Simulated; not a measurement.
# Sb8Te8I8, revPBE: a self-consistent calculation at fixed positions

Program: an electronic-structure code (development build), plane waves with its own PAW datasets. The cell is a slab in vacuum. It was generated, and needn't be a real material.

## Input

Lengths are in Å, energies in eV and positions fractional. Keys for the starting density, mixing and convergence are left out.

```yaml
crystal:
  lattice:
    - [7.208215, 0.0, 0.0]
    - [1.882893, -7.43057, 0.0]
    - [0.0, 0.0, 32.18682698]
  atoms:
    - { symbol: Sb, position: [0.560199, 0.802185, 0.30151929] }
    - { symbol: Sb, position: [0.68117, 0.941496, 0.42339874] }
    - { symbol: Sb, position: [0.792488, 0.067115, 0.54494855] }
    - { symbol: Sb, position: [0.916552, 0.208866, 0.66818655] }
    - { symbol: Sb, position: [0.566724, 0.329823, 0.3333346] }
    - { symbol: Sb, position: [0.681149, 0.476356, 0.45504345] }
    - { symbol: Sb, position: [0.804546, 0.596239, 0.57742847] }
    - { symbol: Sb, position: [0.92431, 0.73408, 0.69960913] }
    - { symbol: Te, position: [0.294088, 0.133969, 0.29233286] }
    - { symbol: Te, position: [0.424452, 0.273129, 0.41825687] }
    - { symbol: Te, position: [0.542485, 0.412148, 0.5403309] }
    - { symbol: Te, position: [0.658956, 0.54027, 0.66159639] }
    - { symbol: Te, position: [0.837868, 0.993664, 0.33845604] }
    - { symbol: Te, position: [0.944074, 0.132982, 0.45999252] }
    - { symbol: Te, position: [0.072546, 0.269471, 0.58335669] }
    - { symbol: Te, position: [0.194457, 0.394524, 0.70455376] }
    - { symbol: I, position: [0.19903, 0.649609, 0.26408319] }
    - { symbol: I, position: [0.326677, 0.780552, 0.3880951] }
    - { symbol: I, position: [0.445041, 0.921388, 0.51082398] }
    - { symbol: I, position: [0.573811, 0.060171, 0.63137598] }
    - { symbol: I, position: [0.91421, 0.485594, 0.36707444] }
    - { symbol: I, position: [0.024737, 0.622896, 0.4911059] }
    - { symbol: I, position: [0.161489, 0.744992, 0.6110999] }
    - { symbol: I, position: [0.270603, 0.893897, 0.73591681] }
kpoints:
  mp_grid: { grid: [3, 3, 1], shift: [0.5, 0.0, 0.0] }
magnetization:
  spin_polarized: false
scf:
  occupations: { method: cold, width: 0.0602 }
  lower_state_search: "off"
hamiltonian:
  pseudopotentials: { kind: paw }
  xc: revpbe
efield:
  axis: 3
  dipole_correction: true
  amplitude: -0.201
basis:
  ecutwfc: 420
```

## Result

- Free energy: -167973.7842 eV per cell, -6998.9077 eV per atom (its zero depends on the PAW datasets)
- Energy extrapolated to zero smearing: -167973.7842 eV per cell
- Valence electrons: 384
- k-points at the start of the run: 5
- Spin: not polarised

Electrons near each atom are the smooth valence density's integral over a sphere (radii in Å: Sb 1.40, Te 1.40, I 1.40). The spheres may overlap, only waves up to 11 Å⁻¹ are summed, and the values aren't ionic charges.

| Atom | Electrons |
|---|---|
| Sb 1 | 12.82 |
| Sb 2 | 12.93 |
| Sb 3 | 12.88 |
| Sb 4 | 12.91 |
| Sb 5 | 12.88 |
| Sb 6 | 12.90 |
| Sb 7 | 12.95 |
| Sb 8 | 12.82 |
| Te 9 | 13.99 |
| Te 10 | 14.08 |
| Te 11 | 14.09 |
| Te 12 | 14.09 |
| Te 13 | 14.04 |
| Te 14 | 14.07 |
| Te 15 | 14.04 |
| Te 16 | 14.00 |
| I 17 | 15.03 |
| I 18 | 15.03 |
| I 19 | 15.05 |
| I 20 | 15.06 |
| I 21 | 15.05 |
| I 22 | 15.06 |
| I 23 | 15.04 |
| I 24 | 15.04 |

Long-wave Fourier components of the smooth valence density, as its integral over the cell times exp(-iG·r), in electrons:

| h k l | d, Å | Re | Im |
|---|---|---|---|
| 0 0 1 | 32.187 | -248 | 0.40 |
| 0 0 2 | 16.093 | 8.57 | -0.91 |
| 0 0 3 | 10.729 | 78.3 | 1.09 |
| 0 0 4 | 8.047 | -7.21 | -0.66 |
| 0 1 0 | 7.431 | -0.35 | 7.69 |
| 0 1 1 | 7.240 | 3.53 | -0.49 |
| 0 1 -1 | 7.240 | 1.34 | 14.9 |
| 1 0 0 | 6.987 | 0.22 | 15.7 |
| 1 0 1 | 6.828 | 0.93 | -3.75 |
| 1 0 -1 | 6.828 | 3.82 | -69.8 |
| 0 1 2 | 6.746 | -3.90 | -6.68 |
| 0 1 -2 | 6.746 | -3.30 | -34.8 |
| 0 0 5 | 6.437 | -43.2 | 0.31 |
| 1 0 2 | 6.409 | -4.27 | 18.4 |

This state isn't known to be the ground state.
